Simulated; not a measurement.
# Sn2TlBi6, a composed functional: a self-consistent calculation at fixed positions

Program: an electronic-structure code (development build), plane waves with its own PAW datasets. The cell is a known structure type with other elements put in, then strained and with its atoms displaced. It was generated, and needn't be a real material.

## Input

Lengths are in Å, energies in eV and positions fractional. Keys for the starting density, mixing and convergence are left out.

```yaml
crystal:
  lattice:
    - [-0.025414, 6.383295, 0.053003]
    - [5.718492, -3.215043, 0.009915]
    - [1.414347, -0.095395, -10.534572]
  atoms:
    - { symbol: Sn, position: [0.143388, 0.295931, 0.74677] }
    - { symbol: Sn, position: [0.848251, 0.736308, 0.242896] }
    - { symbol: Tl, position: [0.007613, 0.98063, 0.002735] }
    - { symbol: Bi, position: [0.460215, 0.952339, 0.737444] }
    - { symbol: Bi, position: [0.49106, 0.039981, 0.275426] }
    - { symbol: Bi, position: [0.313272, 0.611887, 0.053067] }
    - { symbol: Bi, position: [0.722277, 0.409612, 0.908771] }
    - { symbol: Bi, position: [0.179797, 0.359001, 0.401078] }
    - { symbol: Bi, position: [0.785974, 0.600983, 0.606775] }
kpoints:
  mp_grid: { grid: [2, 2, 1], shift: [0, 0, 0] }
magnetization:
  spin_polarized: false
scf:
  occupations: { method: fermi_dirac }
hamiltonian:
  pseudopotentials: { kind: paw }
  xc: { exchange: pbe, correlation: pbe, exx: { coeff: 0.157 } }
basis:
  ecutwfc: 420
```

## Result

The hybrid ran on the mesh above. Its free energy and density were then corrected to a 3×3×2 mesh, by adding the change that a PBE run showed between the two meshes.

- Free energy: -97873.9587 eV per cell, -10874.8843 eV per atom (its zero depends on the PAW datasets)
- Valence electrons: 131
- k-points at the start of the run: 4
- Spin: not polarised

Electrons near each atom are the smooth valence density's integral over a sphere (radii in Å: Sn 1.40, Tl 1.40, Bi 1.40). The spheres may overlap, only waves up to 11 Å⁻¹ are summed, and the values aren't ionic charges.

| Atom | Electrons |
|---|---|
| Sn 1 | 11.97 |
| Sn 2 | 12.00 |
| Tl 3 | 11.25 |
| Bi 4 | 12.61 |
| Bi 5 | 12.60 |
| Bi 6 | 12.63 |
| Bi 7 | 12.66 |
| Bi 8 | 12.57 |
| Bi 9 | 12.61 |

Long-wave Fourier components of the smooth valence density, as its integral over the cell times exp(-iG·r), in electrons:

| h k l | d, Å | Re | Im |
|---|---|---|---|
| 0 0 1 | 10.542 | 11.8 | 3.52 |
| 0 1 0 | 5.660 | -7.42 | 1.40 |
| 1 -1 0 | 5.574 | 3.90 | -2.65 |
| 1 0 0 | 5.546 | 1.65 | -2.21 |
| 0 1 1 | 5.273 | 16.2 | -0.50 |
| 0 0 2 | 5.271 | -14.6 | 3.18 |
| 1 -1 -1 | 5.092 | -3.60 | 3.78 |
| 1 0 1 | 5.007 | -1.80 | -0.74 |
| 1 0 -1 | 4.815 | 3.64 | -0.05 |
| 1 -1 1 | 4.777 | -0.12 | -4.48 |
| 0 1 -1 | 4.743 | -7.63 | 11.9 |
| 0 1 2 | 4.127 | 4.21 | 2.32 |
| 1 -1 -2 | 3.986 | 15.2 | 7.87 |
| 1 0 2 | 3.914 | 17.5 | -1.66 |

This state isn't known to be the ground state.
